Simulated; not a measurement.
# Bi2TeSe2, PBE: a self-consistent calculation at fixed positions

Program: an electronic-structure code (development build), plane waves with its own PAW datasets. The cell is a crystal's, with a point defect. It was generated, and needn't be a real material.

## Input

Lengths are in Å, energies in eV and positions fractional. Keys for the starting density, mixing and convergence are left out.

```yaml
crystal:
  lattice:
    - [4.175781, 0.03451, -0.022565]
    - [-2.058004, 3.530874, -0.087998]
    - [-2.13032, 0.899279, 9.711482]
  atoms:
    - { symbol: Bi, position: [0.412597, 0.606538, 0.187775] }
    - { symbol: Bi, position: [0.592651, 0.395728, 0.80055] }
    - { symbol: Te, position: [0.210488, 0.770358, 0.630299] }
    - { symbol: Se, position: [0.813459, 0.197762, 0.366047] }
    - { symbol: Se, position: [0.002582, 0.009633, 0.998974] }
kpoints:
  mp_grid: { grid: [5, 5, 2], shift: [0.5, 0.5, 0.0] }
magnetization:
  spin_polarized: false
scf:
  occupations: { method: fermi_dirac }
  lower_state_search: "off"
hamiltonian:
  pseudopotentials: { kind: paw }
  xc: pbe
basis:
  ecutwfc: 420
```

## Result

- Free energy: -42712.3818 eV per cell, -8542.4764 eV per atom (its zero depends on the PAW datasets)
- Energy extrapolated to zero smearing: -42712.3797 eV per cell
- Valence electrons: 78
- k-points at the start of the run: 26
- Spin: not polarised

Electrons near each atom are the smooth valence density's integral over a sphere (radii in Å: Bi 1.40, Te 1.40, Se 1.40). The spheres may overlap, only waves up to 11 Å⁻¹ are summed, and the values aren't ionic charges.

| Atom | Electrons |
|---|---|
| Bi 1 | 12.65 |
| Bi 2 | 12.80 |
| Te 3 | 14.14 |
| Se 4 | 14.88 |
| Se 5 | 15.01 |

Long-wave Fourier components of the smooth valence density, as its integral over the cell times exp(-iG·r), in electrons:

| h k l | d, Å | Re | Im |
|---|---|---|---|
| 0 0 1 | 9.722 | 4.45 | -0.01 |
| 0 0 2 | 4.861 | -5.84 | -0.17 |
| 1 0 0 | 3.579 | 3.76 | 0.75 |
| 1 0 -1 | 3.547 | -4.86 | 0.83 |
| 0 1 0 | 3.541 | 2.73 | -1.39 |
| 1 -1 -1 | 3.537 | 1.88 | -0.94 |
| 1 -1 0 | 3.485 | -0.77 | 4.44 |
| 0 1 1 | 3.401 | -2.16 | -2.00 |
| 0 1 -1 | 3.259 | 9.03 | 2.12 |
| 0 0 3 | 3.241 | 13.8 | -1.72 |
| 1 0 1 | 3.198 | 8.26 | -2.29 |
| 1 -1 -2 | 3.184 | 9.54 | 0.19 |
| 1 0 -2 | 3.130 | 46.3 | -4.24 |
| 1 -1 1 | 3.073 | 46.8 | -1.84 |

This state isn't known to be the ground state.
